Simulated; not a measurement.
# Ni4Ga2, PBE: a self-consistent calculation at fixed positions

Program: an electronic-structure code (development build), plane waves with its own PAW datasets. The cell is a known structure type with other elements put in, then strained and with its atoms displaced. It was generated, and needn't be a real material.

## Input

Lengths are in Å, energies in eV and positions fractional. Keys for the starting density, mixing and convergence are left out.

```yaml
crystal:
  lattice:
    - [-2.789685, 2.7969, 2.404576]
    - [2.782557, -2.773957, 2.369224]
    - [2.80481, 2.789082, -2.377603]
  atoms:
    - { symbol: Ni, position: [0.423896, 0.426043, 0.349635] }
    - { symbol: Ni, position: [0.584549, 0.918467, 0.018034] }
    - { symbol: Ni, position: [0.097686, 0.075211, 0.665025] }
    - { symbol: Ni, position: [0.912568, 0.590811, 0.007099] }
    - { symbol: Ga, position: [0.015302, 0.500281, 0.484393] }
    - { symbol: Ga, position: [0.491727, 0.994133, 0.51109] }
kpoints:
  mp_grid: { grid: [5, 5, 5], shift: [0.0, 0.5, 0.5] }
magnetization:
  spin_polarized: false
scf:
  occupations: { method: fermi_dirac }
  lower_state_search: "off"
hamiltonian:
  pseudopotentials: { kind: paw }
  xc: pbe
basis:
  ecutwfc: 420
```

## Result

- Free energy: -30924.9127 eV per cell, -5154.1521 eV per atom (its zero depends on the PAW datasets)
- Energy extrapolated to zero smearing: -30924.8372 eV per cell
- Valence electrons: 98
- k-points at the start of the run: 63
- Spin: not polarised

Electrons near each atom are the smooth valence density's integral over a sphere (radii in Å: Ni 1.38, Ga 1.40). The spheres may overlap, only waves up to 11 Å⁻¹ are summed, and the values aren't ionic charges.

| Atom | Electrons |
|---|---|
| Ni 1 | 17.72 |
| Ni 2 | 17.67 |
| Ni 3 | 17.69 |
| Ni 4 | 17.65 |
| Ga 5 | 12.86 |
| Ga 6 | 12.84 |

Long-wave Fourier components of the smooth valence density, as its integral over the cell times exp(-iG·r), in electrons:

| h k l | d, Å | Re | Im |
|---|---|---|---|
| 0 0 1 | 3.961 | -6.98 | -1.94 |
| 1 -1 0 | 3.940 | -4.66 | -1.66 |
| 1 0 0 | 3.646 | -1.21 | -1.61 |
| 1 0 -1 | 3.635 | -1.42 | 4.73 |
| 0 1 0 | 3.624 | 0.39 | 2.27 |
| 0 1 -1 | 3.612 | -0.17 | -0.73 |
| 1 -1 -1 | 2.794 | -11.9 | -2.19 |
| 1 -1 1 | 2.793 | -6.73 | 1.44 |
| 1 1 -1 | 2.387 | -32.2 | -1.09 |
| 1 0 1 | 2.224 | 3.46 | 34.8 |
| 0 1 1 | 2.219 | 2.28 | 34.4 |
| 2 -1 0 | 2.219 | -0.56 | -33.8 |
| 2 -1 -1 | 2.216 | 1.93 | -33.7 |
| 1 0 -2 | 2.216 | -2.43 | 29.0 |

This state isn't known to be the ground state.
